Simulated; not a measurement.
# Tl3S3As, a composed functional: a self-consistent calculation at fixed positions

Program: an electronic-structure code (development build), plane waves with its own PAW datasets. The cell is a known structure type with other elements put in, then strained and with its atoms displaced. It was generated, and needn't be a real material.

## Input

Lengths are in Å, energies in eV and positions fractional. Keys for the starting density, mixing and convergence are left out.

```yaml
crystal:
  lattice:
    - [4.917441, 2.821182, 2.427577]
    - [-4.771107, 2.717194, 2.247479]
    - [-0.016889, -5.515495, 2.309946]
  atoms:
    - { symbol: Tl, position: [0.178039, 0.23022, 0.582923] }
    - { symbol: Tl, position: [0.63292, 0.209531, 0.188692] }
    - { symbol: Tl, position: [0.204043, 0.541234, 0.17591] }
    - { symbol: S, position: [0.61764, 0.62317, 0.035979] }
    - { symbol: S, position: [0.991013, 0.632389, 0.647183] }
    - { symbol: S, position: [0.666043, 0.030789, 0.642218] }
    - { symbol: As, position: [0.752144, 0.802029, 0.78877] }
kpoints:
  mp_grid: { grid: [4, 4, 4], shift: [0.5, 0.5, 0.5] }
magnetization:
  spin_polarized: false
scf:
  occupations: { method: fermi_dirac }
  lower_state_search: "off"
hamiltonian:
  pseudopotentials: { kind: paw }
  xc: { exchange: b88, correlation: pbe }
basis:
  ecutwfc: 420
```

## Result

- Free energy: -42043.4385 eV per cell, -6006.2055 eV per atom (its zero depends on the PAW datasets)
- Energy extrapolated to zero smearing: -42043.3952 eV per cell
- Valence electrons: 72
- k-points at the start of the run: 32
- Spin: not polarised

Electrons near each atom are the smooth valence density's integral over a sphere (radii in Å: Tl 1.40, S 1.32, As 1.40). The spheres may overlap, only waves up to 11 Å⁻¹ are summed, and the values aren't ionic charges.

| Atom | Electrons |
|---|---|
| Tl 1 | 11.19 |
| Tl 2 | 11.21 |
| Tl 3 | 11.18 |
| S 4 | 5.29 |
| S 5 | 5.29 |
| S 6 | 5.61 |
| As 7 | 14.69 |

Long-wave Fourier components of the smooth valence density, as its integral over the cell times exp(-iG·r), in electrons:

| h k l | d, Å | Re | Im |
|---|---|---|---|
| 1 0 0 | 5.475 | -0.38 | 8.82 |
| 0 0 1 | 5.322 | 1.53 | 5.11 |
| 0 1 0 | 5.264 | -3.79 | 0.45 |
| 1 0 -1 | 4.842 | 2.42 | 1.14 |
| 1 -1 0 | 4.841 | 6.02 | 10.9 |
| 0 1 -1 | 4.753 | 6.99 | -1.94 |
| 1 -1 1 | 3.607 | -4.51 | 20.7 |
| 1 1 -1 | 3.571 | 0.28 | 24.4 |
| 1 -1 -1 | 3.556 | -1.10 | -19.8 |
| 1 0 1 | 3.250 | -16.5 | 13.7 |
| 1 1 0 | 3.224 | -15.1 | 15.0 |
| 0 1 1 | 3.186 | -16.7 | 17.3 |
| 2 -1 0 | 2.936 | 8.51 | 4.39 |
| 2 0 -1 | 2.927 | 4.24 | 4.21 |

This state isn't known to be the ground state.
